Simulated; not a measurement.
# Ga2Te4Ag2, revPBE: a self-consistent calculation at fixed positions

Program: an electronic-structure code (development build), plane waves with its own PAW datasets. The cell is a known structure type with other elements put in, at an estimated volume. It was generated, and needn't be a real material.

## Input

Lengths are in Å, energies in eV and positions fractional. Keys for the starting density, mixing and convergence are left out.

```yaml
crystal:
  lattice:
    - [0.0, 6.416179, 0.0]
    - [6.416179, 0.0, 0.0]
    - [3.20809, 3.20809, -6.266718]
  atoms:
    - { symbol: Ga, position: [0.5, 0.5, 0.0] }
    - { symbol: Ga, position: [0.25, 0.75, 0.5] }
    - { symbol: Te, position: [0.375, 0.3868, 0.75] }
    - { symbol: Te, position: [0.6132, 0.125, 0.25] }
    - { symbol: Te, position: [0.875, 0.8632, 0.75] }
    - { symbol: Te, position: [0.1368, 0.625, 0.25] }
    - { symbol: Ag, position: [0.0, 0.0, 0.0] }
    - { symbol: Ag, position: [0.75, 0.25, 0.5] }
kpoints:
  mp_grid: { grid: [3, 3, 3], shift: [0.0, 0.0, 0.0] }
magnetization:
  spin_polarized: false
scf:
  occupations: { method: cold, width: 0.0485 }
  lower_state_search: "off"
hamiltonian:
  pseudopotentials: { kind: paw }
  xc: revpbe
basis:
  ecutwfc: 420
```

## Result

- Free energy: -50714.0089 eV per cell, -6339.2511 eV per atom (its zero depends on the PAW datasets)
- Energy extrapolated to zero smearing: -50714.0090 eV per cell
- Valence electrons: 128
- k-points at the start of the run: 6
- Spin: not polarised

Electrons near each atom are the smooth valence density's integral over a sphere (radii in Å: Ga 1.40, Te 1.40, Ag 1.40). The spheres may overlap, only waves up to 11 Å⁻¹ are summed, and the values aren't ionic charges.

| Atom | Electrons |
|---|---|
| Ga 1 | 11.89 |
| Ga 2 | 11.89 |
| Te 3 | 14.14 |
| Te 4 | 14.14 |
| Te 5 | 14.14 |
| Te 6 | 14.14 |
| Ag 7 | 18.04 |
| Ag 8 | 18.04 |

Long-wave Fourier components of the smooth valence density, as its integral over the cell times exp(-iG·r), in electrons:

| h k l | d, Å | Re | Im |
|---|---|---|---|
| 0 1 0 | 5.711 | 3.95 | -3.95 |
| 1 0 0 | 5.711 | 3.95 | 3.95 |
| 0 1 1 | 5.711 | 3.95 | 3.95 |
| 1 0 1 | 5.711 | 3.95 | -3.95 |
| 1 1 0 | 3.675 | 48.5 | 43.7 |
| 1 1 2 | 3.675 | 48.5 | -43.7 |
| 1 -1 1 | 3.675 | 48.5 | 43.7 |
| 1 -1 -1 | 3.675 | 48.5 | -43.7 |
| 0 1 -1 | 3.501 | 5.40 | 5.40 |
| 1 0 -1 | 3.501 | 5.40 | -5.40 |
| 0 1 2 | 3.501 | 5.40 | -5.40 |
| 1 0 2 | 3.501 | 5.40 | 5.40 |
| 0 2 1 | 3.208 | 5.67 | 0.00 |
| 2 0 1 | 3.208 | 5.67 | 0.00 |

This state isn't known to be the ground state.
